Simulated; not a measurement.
# GdNi2Al3, PBEsol: a self-consistent calculation at fixed positions

Program: an electronic-structure code (development build), plane waves with its own PAW datasets. The cell is a known structure type with other elements put in, at an estimated volume. It was generated, and needn't be a real material.

## Input

Lengths are in Å, energies in eV and positions fractional. Keys for the starting density, mixing and convergence are left out.

```yaml
crystal:
  lattice:
    - [5.23659513, 0.0, 0.0]
    - [-2.61829806, 4.53502868, 0.0]
    - [0.0, 0.0, 4.07291872]
  atoms:
    - { symbol: Gd, position: [0.0, 0.0, 0.0] }
    - { symbol: Ni, position: [0.3333, 0.6667, 0.0] }
    - { symbol: Ni, position: [0.6666, 0.3333, 0.0] }
    - { symbol: Al, position: [0.5, 0.0, 0.5] }
    - { symbol: Al, position: [0.5, 0.5, 0.5] }
    - { symbol: Al, position: [0.0, 0.5, 0.5] }
kpoints:
  mp_grid: { grid: [4, 4, 5], shift: [0.0, 0.0, 0.0] }
magnetization:
  spin_polarized: false
scf:
  occupations: { method: gaussian, width: 0.1849 }
  lower_state_search: "off"
hamiltonian:
  pseudopotentials: { kind: paw }
  xc: pbesol
basis:
  ecutwfc: 420
```

## Result

- Free energy: -22407.8702 eV per cell, -3734.6450 eV per atom (its zero depends on the PAW datasets)
- Energy extrapolated to zero smearing: -22407.5696 eV per cell
- Valence electrons: 63
- k-points at the start of the run: 21
- Spin: not polarised

Electrons near each atom are the smooth valence density's integral over a sphere (radii in Å: Gd 1.40, Ni 1.38, Al 1.40). The spheres may overlap, only waves up to 11 Å⁻¹ are summed, and the values aren't ionic charges.

| Atom | Electrons |
|---|---|
| Gd 1 | 15.84 |
| Ni 2 | 17.75 |
| Ni 3 | 17.75 |
| Al 4 | 2.37 |
| Al 5 | 2.37 |
| Al 6 | 2.37 |

Long-wave Fourier components of the smooth valence density, as its integral over the cell times exp(-iG·r), in electrons:

| h k l | d, Å | Re | Im |
|---|---|---|---|
| 0 1 0 | 4.535 | -3.52 | 0.00 |
| 1 0 0 | 4.535 | -3.53 | 0.00 |
| 1 -1 0 | 4.535 | -3.53 | 0.00 |
| 0 0 1 | 4.073 | 40.0 | 0.00 |
| 0 1 1 | 3.030 | -2.55 | 0.00 |
| 0 1 -1 | 3.030 | -2.55 | 0.00 |
| 1 0 1 | 3.030 | -2.55 | 0.00 |
| 1 0 -1 | 3.030 | -2.55 | 0.00 |
| 1 -1 1 | 3.030 | -2.55 | 0.00 |
| 1 -1 -1 | 3.030 | -2.55 | 0.00 |
| 1 1 0 | 2.618 | 34.3 | 0.01 |
| 1 -2 0 | 2.618 | 34.3 | 0.01 |
| 2 -1 0 | 2.618 | 34.3 | 0.02 |
| 0 2 0 | 2.268 | -3.71 | 0.00 |

This state isn't known to be the ground state.
